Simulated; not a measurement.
# Ba4Sb4Cd2, PBE: a self-consistent calculation at fixed positions

Program: an electronic-structure code (development build), plane waves with its own PAW datasets. The cell is a known structure type with other elements put in, at an estimated volume. It was generated, and needn't be a real material.

## Input

Lengths are in Å, energies in eV and positions fractional. Keys for the starting density, mixing and convergence are left out.

```yaml
crystal:
  lattice:
    - [0.0, 0.0, 7.079266]
    - [7.187901, -3.657728, 3.539633]
    - [7.187901, 3.657728, -3.539633]
  atoms:
    - { symbol: Ba, position: [0.29777, 0.06494, 0.66048] }
    - { symbol: Ba, position: [0.70223, 0.93506, 0.33952] }
    - { symbol: Ba, position: [0.20223, 0.66048, 0.06494] }
    - { symbol: Ba, position: [0.79777, 0.33952, 0.93506] }
    - { symbol: Sb, position: [0.29336, 0.81765, 0.40437] }
    - { symbol: Sb, position: [0.70664, 0.18235, 0.59563] }
    - { symbol: Sb, position: [0.20664, 0.40437, 0.81765] }
    - { symbol: Sb, position: [0.79336, 0.59563, 0.18235] }
    - { symbol: Cd, position: [0.25, 0.5, 0.5] }
    - { symbol: Cd, position: [0.75, 0.5, 0.5] }
kpoints:
  mp_grid: { grid: [4, 3, 3], shift: [0.0, 0.0, 0.0] }
magnetization:
  spin_polarized: false
scf:
  occupations: { method: fermi_dirac, width: 0.0267 }
  lower_state_search: "off"
hamiltonian:
  pseudopotentials: { kind: paw }
  xc: pbe
basis:
  ecutwfc: 420
```

## Result

- Free energy: -66253.5346 eV per cell, -6625.3535 eV per atom (its zero depends on the PAW datasets)
- Energy extrapolated to zero smearing: -66253.5346 eV per cell
- Valence electrons: 140
- k-points at the start of the run: 14
- Spin: not polarised

Electrons near each atom are the smooth valence density's integral over a sphere (radii in Å: Ba 1.40, Sb 1.40, Cd 1.40). The spheres may overlap, only waves up to 11 Å⁻¹ are summed, and the values aren't ionic charges.

| Atom | Electrons |
|---|---|
| Ba 1 | 7.35 |
| Ba 2 | 7.35 |
| Ba 3 | 7.35 |
| Ba 4 | 7.35 |
| Sb 5 | 13.21 |
| Sb 6 | 13.21 |
| Sb 7 | 13.21 |
| Sb 8 | 13.21 |
| Cd 9 | 18.88 |
| Cd 10 | 18.88 |

Long-wave Fourier components of the smooth valence density, as its integral over the cell times exp(-iG·r), in electrons:

| h k l | d, Å | Re | Im |
|---|---|---|---|
| 0 1 1 | 7.188 | 41.6 | 0.00 |
| 0 0 1 | 6.520 | -41.4 | 0.00 |
| 0 1 0 | 6.520 | -41.4 | 0.00 |
| 1 0 -2 | 4.152 | -22.2 | 0.00 |
| 1 1 1 | 4.152 | -22.2 | 0.00 |
| 1 2 0 | 4.152 | 22.2 | 0.00 |
| 1 -1 -1 | 4.152 | 22.2 | 0.00 |
| 0 1 2 | 4.008 | -30.5 | 0.00 |
| 0 2 1 | 4.008 | -30.5 | 0.00 |
| 0 1 -1 | 3.658 | -20.7 | 0.00 |
| 0 2 2 | 3.594 | -25.8 | 0.00 |
| 2 1 -1 | 3.540 | 28.8 | 0.00 |
| 0 0 2 | 3.260 | 24.5 | 0.00 |
| 0 2 0 | 3.260 | 24.5 | 0.00 |

This state isn't known to be the ground state.
